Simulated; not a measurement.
# Ni3Se2Pb2, PBE: a self-consistent calculation at fixed positions

Program: an electronic-structure code (development build), plane waves with its own PAW datasets. The cell matches entry 8104159 of the Crystallography Open Database, at 0.997 times its volume per atom.

## Input

Lengths are in Å, energies in eV and positions fractional. Keys for the starting density, mixing and convergence are left out.

```yaml
crystal:
  lattice:
    - [2.80578247, 1.61991764, 4.75764635]
    - [-2.80578247, 1.61991764, 4.75764635]
    - [0.0, -3.23983527, 4.75764635]
  atoms:
    - { symbol: Ni, position: [0.0, 0.0, 0.5], spin: 2, spin_axis: [0.18295, -0.31688, 0.93066] }
    - { symbol: Ni, position: [0.5, 0.0, 0.0], spin: 2, spin_axis: [0.2862, 0.82618, -0.48529] }
    - { symbol: Ni, position: [0.0, 0.5, 0.0], spin: 2, spin_axis: [0.18295, -0.31688, 0.93066] }
    - { symbol: Se, position: [0.2809, 0.2809, 0.2809] }
    - { symbol: Se, position: [0.7191, 0.7191, 0.7191] }
    - { symbol: Pb, position: [0.5, 0.5, 0.5] }
    - { symbol: Pb, position: [0.0, 0.0, 0.0] }
kpoints:
  mp_grid: { grid: [4, 4, 4], shift: [0.5, 0.5, 0.5] }
magnetization:
  noncollinear: true
  spin_orbit: false
scf:
  occupations: { method: fermi_dirac, width: 0.0211 }
hamiltonian:
  pseudopotentials: { kind: paw }
  xc: pbe
basis:
  ecutwfc: 420
```

## Result

- Free energy: -52271.7787 eV per cell, -7467.3970 eV per atom (its zero depends on the PAW datasets)
- Energy extrapolated to zero smearing: -52271.7762 eV per cell
- Valence electrons: 114
- k-points at the start of the run: 20
- Spin: spinor wavefunctions, with every site's spin moment under 0.01 μB

Electrons near each atom are the smooth valence density's integral over a sphere (radii in Å: Ni 1.38, Se 1.40, Pb 1.40). The spheres may overlap, only waves up to 11 Å⁻¹ are summed, and the values aren't ionic charges.

| Atom | Electrons |
|---|---|
| Ni 1 | 17.77 |
| Ni 2 | 17.77 |
| Ni 3 | 17.77 |
| Se 4 | 15.20 |
| Se 5 | 15.20 |
| Pb 6 | 12.03 |
| Pb 7 | 11.95 |

Long-wave Fourier components of the smooth valence density, as its integral over the cell times exp(-iG·r), in electrons:

| h k l | d, Å | Re | Im |
|---|---|---|---|
| 1 1 1 | 4.758 | -33.1 | 0.00 |
| 1 0 0 | 4.600 | 10.7 | 0.00 |
| 0 1 0 | 4.600 | 10.7 | 0.00 |
| 0 0 1 | 4.600 | 10.7 | 0.00 |
| 0 1 1 | 4.017 | -19.6 | 0.00 |
| 1 1 0 | 4.017 | -19.6 | 0.00 |
| 1 0 1 | 4.017 | -19.6 | 0.00 |
| 2 1 1 | 2.876 | 16.0 | 0.00 |
| 1 2 1 | 2.876 | 16.0 | 0.00 |
| 1 1 2 | 2.876 | 16.0 | 0.00 |
| 1 0 -1 | 2.806 | 21.4 | 0.00 |
| 1 -1 0 | 2.806 | 21.4 | 0.00 |
| 0 1 -1 | 2.806 | 21.4 | 0.00 |
| 1 2 2 | 2.461 | -3.47 | 0.00 |

This state isn't known to be the ground state.
